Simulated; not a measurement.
# Cu2Ga2Se4, r2SCAN: a self-consistent calculation at fixed positions

Program: an electronic-structure code (development build), plane waves with its own PAW datasets. The cell is a known structure type with other elements put in, at an estimated volume. It was generated, and needn't be a real material.

## Input

Lengths are in Å, energies in eV and positions fractional. Keys for the starting density, mixing and convergence are left out.

```yaml
crystal:
  lattice:
    - [0.0, 5.786762, 0.0]
    - [5.786762, 0.0, 0.0]
    - [2.893381, 2.893381, -5.25503]
  atoms:
    - { symbol: Cu, position: [0.0, 0.0, 0.0] }
    - { symbol: Cu, position: [0.75, 0.25, 0.5] }
    - { symbol: Ga, position: [0.5, 0.5, 0.0] }
    - { symbol: Ga, position: [0.25, 0.75, 0.5] }
    - { symbol: Se, position: [0.375, 0.4133, 0.75] }
    - { symbol: Se, position: [0.5867, 0.125, 0.25] }
    - { symbol: Se, position: [0.875, 0.8367, 0.75] }
    - { symbol: Se, position: [0.1633, 0.625, 0.25] }
kpoints:
  mp_grid: { grid: [4, 4, 4], shift: [0.0, 0.0, 0.5] }
magnetization:
  spin_polarized: false
scf:
  occupations: { method: gaussian, width: 0.0878 }
  lower_state_search: "off"
hamiltonian:
  pseudopotentials: { kind: paw }
  xc: r2scan
basis:
  ecutwfc: 500
```

## Result

- Free energy: -42759.0290 eV per cell, -5344.8786 eV per atom (its zero depends on the PAW datasets)
- Energy extrapolated to zero smearing: -42759.0290 eV per cell
- Valence electrons: 128
- k-points at the start of the run: 11
- Spin: not polarised

Electrons near each atom are the smooth valence density's integral over a sphere (radii in Å: Cu 1.40, Ga 1.40, Se 1.40). The spheres may overlap, only waves up to 11 Å⁻¹ are summed, and the values aren't ionic charges.

| Atom | Electrons |
|---|---|
| Cu 1 | 18.30 |
| Cu 2 | 18.30 |
| Ga 3 | 12.45 |
| Ga 4 | 12.45 |
| Se 5 | 15.28 |
| Se 6 | 15.28 |
| Se 7 | 15.28 |
| Se 8 | 15.28 |

Long-wave Fourier components of the smooth valence density, as its integral over the cell times exp(-iG·r), in electrons:

| h k l | d, Å | Re | Im |
|---|---|---|---|
| 0 1 0 | 5.069 | 1.41 | -1.41 |
| 0 1 1 | 5.069 | 1.41 | 1.41 |
| 1 0 0 | 5.069 | 1.41 | 1.41 |
| 1 0 1 | 5.069 | 1.41 | -1.41 |
| 1 1 0 | 3.228 | 48.9 | 44.4 |
| 1 1 2 | 3.228 | 48.9 | -44.4 |
| 1 -1 1 | 3.228 | 48.9 | 44.4 |
| 1 -1 -1 | 3.228 | 48.9 | -44.4 |
| 0 1 2 | 2.997 | 9.31 | -9.31 |
| 0 1 -1 | 2.997 | 9.31 | 9.31 |
| 1 0 2 | 2.997 | 9.31 | 9.31 |
| 1 0 -1 | 2.997 | 9.31 | -9.31 |
| 0 2 1 | 2.893 | 6.33 | 0.00 |
| 2 0 1 | 2.893 | 6.33 | 0.00 |

This state isn't known to be the ground state.
